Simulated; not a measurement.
# Ru3B2Ce, a composed functional: a self-consistent calculation at fixed positions

Program: an electronic-structure code (development build), plane waves with its own PAW datasets. The cell matches entry 1510974 of the Crystallography Open Database, at 1.000 times its volume per atom.

## Input

Lengths are in Å, energies in eV and positions fractional. Keys for the starting density, mixing and convergence are left out.

```yaml
crystal:
  lattice:
    - [5.527, 0.0, 0.0]
    - [-2.7635, 4.78652, 0.0]
    - [0.0, 0.0, 2.991]
  atoms:
    - { symbol: Ru, position: [0.5, 0.0, 0.5] }
    - { symbol: Ru, position: [0.5, 0.5, 0.5] }
    - { symbol: Ru, position: [0.0, 0.5, 0.5] }
    - { symbol: B, position: [0.3333, 0.6667, 0.0] }
    - { symbol: B, position: [0.6666, 0.3333, 0.0] }
    - { symbol: Ce, position: [0.0, 0.0, 0.0] }
kpoints:
  mp_grid: { grid: [4, 4, 6], shift: [0.0, 0.0, 0.5] }
magnetization:
  spin_polarized: false
scf:
  occupations: { method: fermi_dirac }
  lower_state_search: standard
hamiltonian:
  pseudopotentials: { kind: paw }
  xc: { exchange: r2scan, correlation: pbe }
basis:
  ecutwfc: 500
```

## Result

- Free energy: -24575.6097 eV per cell, -4095.9350 eV per atom (its zero depends on the PAW datasets)
- Energy extrapolated to zero smearing: -24575.5293 eV per cell
- Valence electrons: 66
- k-points at the start of the run: 21
- Spin: not polarised

Electrons near each atom are the smooth valence density's integral over a sphere (radii in Å: Ru 1.40, B 1.15, Ce 1.40). The spheres may overlap, only waves up to 11 Å⁻¹ are summed, and the values aren't ionic charges.

| Atom | Electrons |
|---|---|
| Ru 1 | 15.56 |
| Ru 2 | 15.56 |
| Ru 3 | 15.56 |
| B 4 | 3.21 |
| B 5 | 3.21 |
| Ce 6 | 9.46 |

Long-wave Fourier components of the smooth valence density, as its integral over the cell times exp(-iG·r), in electrons:

| h k l | d, Å | Re | Im |
|---|---|---|---|
| 1 0 0 | 4.787 | -7.25 | 0.00 |
| 1 -1 0 | 4.787 | -7.25 | 0.00 |
| 0 1 0 | 4.787 | -7.25 | 0.00 |
| 0 0 1 | 2.991 | -21.6 | 0.00 |
| 2 -1 0 | 2.764 | -2.86 | 0.00 |
| 1 1 0 | 2.764 | -2.86 | 0.00 |
| 1 -2 0 | 2.764 | -2.86 | 0.00 |
| 1 0 1 | 2.537 | 10.2 | 0.00 |
| 1 0 -1 | 2.537 | 10.2 | 0.00 |
| 1 -1 1 | 2.537 | 10.2 | 0.00 |
| 1 -1 -1 | 2.537 | 10.2 | 0.00 |
| 0 1 1 | 2.537 | 10.2 | 0.00 |
| 0 1 -1 | 2.537 | 10.2 | 0.00 |
| 2 0 0 | 2.393 | 24.3 | 0.00 |

This state isn't known to be the ground state.
